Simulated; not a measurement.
# BaZnF3, PBE: a self-consistent calculation at fixed positions

Program: an electronic-structure code (development build), plane waves with its own PAW datasets. The cell is a known structure type with other elements put in, at an estimated volume. It was generated, and needn't be a real material.

## Input

Lengths are in Å, energies in eV and positions fractional. Keys for the starting density, mixing and convergence are left out.

```yaml
crystal:
  lattice:
    - [4.045482, 0.0, 0.0]
    - [0.0, 4.045482, 0.0]
    - [0.0, 0.0, 4.045482]
  atoms:
    - { symbol: Ba, position: [0.0, 0.0, 0.0] }
    - { symbol: Zn, position: [0.5, 0.5, 0.5] }
    - { symbol: F, position: [0.5, 0.5, 0.0] }
    - { symbol: F, position: [0.0, 0.5, 0.5] }
    - { symbol: F, position: [0.5, 0.0, 0.5] }
kpoints:
  mp_grid: { grid: [5, 5, 5], shift: [0.5, 0.5, 0.5] }
magnetization:
  spin_polarized: false
scf:
  occupations: { method: fermi_dirac, width: 0.0479 }
  lower_state_search: "off"
hamiltonian:
  pseudopotentials: { kind: paw }
  xc: pbe
basis:
  ecutwfc: 420
```

## Result

- Free energy: -11696.7879 eV per cell, -2339.3576 eV per atom (its zero depends on the PAW datasets)
- Energy extrapolated to zero smearing: -11696.7781 eV per cell
- Valence electrons: 43
- k-points at the start of the run: 10
- Spin: not polarised

Electrons near each atom are the smooth valence density's integral over a sphere (radii in Å: Ba 1.40, Zn 1.40, F 0.96). The spheres may overlap, only waves up to 11 Å⁻¹ are summed, and the values aren't ionic charges.

| Atom | Electrons |
|---|---|
| Ba 1 | 7.44 |
| Zn 2 | 11.90 |
| F 3 | 6.75 |
| F 4 | 6.75 |
| F 5 | 6.75 |

Long-wave Fourier components of the smooth valence density, as its integral over the cell times exp(-iG·r), in electrons:

| h k l | d, Å | Re | Im |
|---|---|---|---|
| 0 0 1 | 4.045 | -10.5 | 0.00 |
| 0 1 0 | 4.045 | -10.5 | 0.00 |
| 1 0 0 | 4.045 | -10.5 | 0.00 |
| 0 1 1 | 2.861 | 6.01 | 0.00 |
| 0 1 -1 | 2.861 | 6.01 | 0.00 |
| 1 0 1 | 2.861 | 6.01 | 0.00 |
| 1 0 -1 | 2.861 | 6.01 | 0.00 |
| 1 1 0 | 2.861 | 6.01 | 0.00 |
| 1 -1 0 | 2.861 | 6.01 | 0.00 |
| 1 1 1 | 2.336 | 8.47 | 0.00 |
| 1 1 -1 | 2.336 | 8.47 | 0.00 |
| 1 -1 1 | 2.336 | 8.47 | 0.00 |
| 1 -1 -1 | 2.336 | 8.47 | 0.00 |
| 0 0 2 | 2.023 | 19.7 | 0.00 |

This state isn't known to be the ground state.
